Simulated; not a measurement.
# Ni8Ti4, a composed functional: a self-consistent calculation at fixed positions

Program: an electronic-structure code (development build), plane waves with its own PAW datasets. The cell is a known structure type with other elements put in, then strained and with its atoms displaced. It was generated, and needn't be a real material.

## Input

Lengths are in Å, energies in eV and positions fractional. Keys for the starting density, mixing and convergence are left out.

```yaml
crystal:
  lattice:
    - [4.858083, -0.001657, 0.001966]
    - [-2.430477, 4.206604, -0.002235]
    - [0.003211, -0.00236, 7.941928]
  atoms:
    - { symbol: Ni, position: [0.995595, 0.988938, 0.00116] }
    - { symbol: Ni, position: [0.004618, 0.000453, 0.50536] }
    - { symbol: Ti, position: [0.332352, 0.666397, 0.069996] }
    - { symbol: Ti, position: [0.665421, 0.325066, 0.562644] }
    - { symbol: Ti, position: [0.326504, 0.646571, 0.42238] }
    - { symbol: Ti, position: [0.663913, 0.32569, 0.928907] }
    - { symbol: Ni, position: [0.825473, 0.663225, 0.243858] }
    - { symbol: Ni, position: [0.166512, 0.842851, 0.752597] }
    - { symbol: Ni, position: [0.364855, 0.193394, 0.252373] }
    - { symbol: Ni, position: [0.155145, 0.328935, 0.740976] }
    - { symbol: Ni, position: [0.829795, 0.169012, 0.249089] }
    - { symbol: Ni, position: [0.651998, 0.833177, 0.758491] }
kpoints:
  mp_grid: { grid: [4, 4, 3], shift: [0.0, 0.0, 0.5] }
magnetization:
  spin_polarized: false
scf:
  occupations: { method: fermi_dirac }
  lower_state_search: "off"
hamiltonian:
  pseudopotentials: { kind: paw }
  xc:
    exchange: { pbe: { weight: 1.0, kappa: 0.955, mu: 0.1351 } }
    correlation: { pbe: { weight: 1.0, beta: 0.0708 } }
basis:
  ecutwfc: 420
```

## Result

- Free energy: -56336.9587 eV per cell, -4694.7466 eV per atom (its zero depends on the PAW datasets)
- Energy extrapolated to zero smearing: -56336.6552 eV per cell
- Valence electrons: 192
- k-points at the start of the run: 26
- Spin: not polarised

Electrons near each atom are the smooth valence density's integral over a sphere (radii in Å: Ni 1.38, Ti 1.40). The spheres may overlap, only waves up to 11 Å⁻¹ are summed, and the values aren't ionic charges.

| Atom | Electrons |
|---|---|
| Ni 1 | 17.89 |
| Ni 2 | 17.88 |
| Ti 3 | 10.71 |
| Ti 4 | 10.68 |
| Ti 5 | 10.73 |
| Ti 6 | 10.70 |
| Ni 7 | 17.96 |
| Ni 8 | 17.92 |
| Ni 9 | 17.94 |
| Ni 10 | 17.91 |
| Ni 11 | 17.93 |
| Ni 12 | 17.89 |

Long-wave Fourier components of the smooth valence density, as its integral over the cell times exp(-iG·r), in electrons:

| h k l | d, Å | Re | Im |
|---|---|---|---|
| 0 0 1 | 7.942 | 0.74 | -0.46 |
| 1 -1 0 | 4.208 | 26.8 | -0.12 |
| 0 1 0 | 4.206 | 26.4 | -2.12 |
| 1 0 0 | 4.206 | 24.8 | 1.79 |
| 0 0 2 | 3.971 | -38.4 | -0.61 |
| 1 -1 1 | 3.720 | -14.5 | -1.03 |
| 0 1 -1 | 3.718 | 15.4 | -1.10 |
| 1 0 1 | 3.717 | 15.0 | 6.11 |
| 1 -1 -1 | 3.717 | 13.5 | -0.47 |
| 1 0 -1 | 3.716 | -16.3 | -1.07 |
| 0 1 1 | 3.716 | -12.8 | 9.49 |
| 1 -1 2 | 2.889 | 5.77 | -3.13 |
| 0 1 -2 | 2.888 | 7.19 | 1.25 |
| 1 0 2 | 2.888 | 7.10 | -4.86 |

This state isn't known to be the ground state.
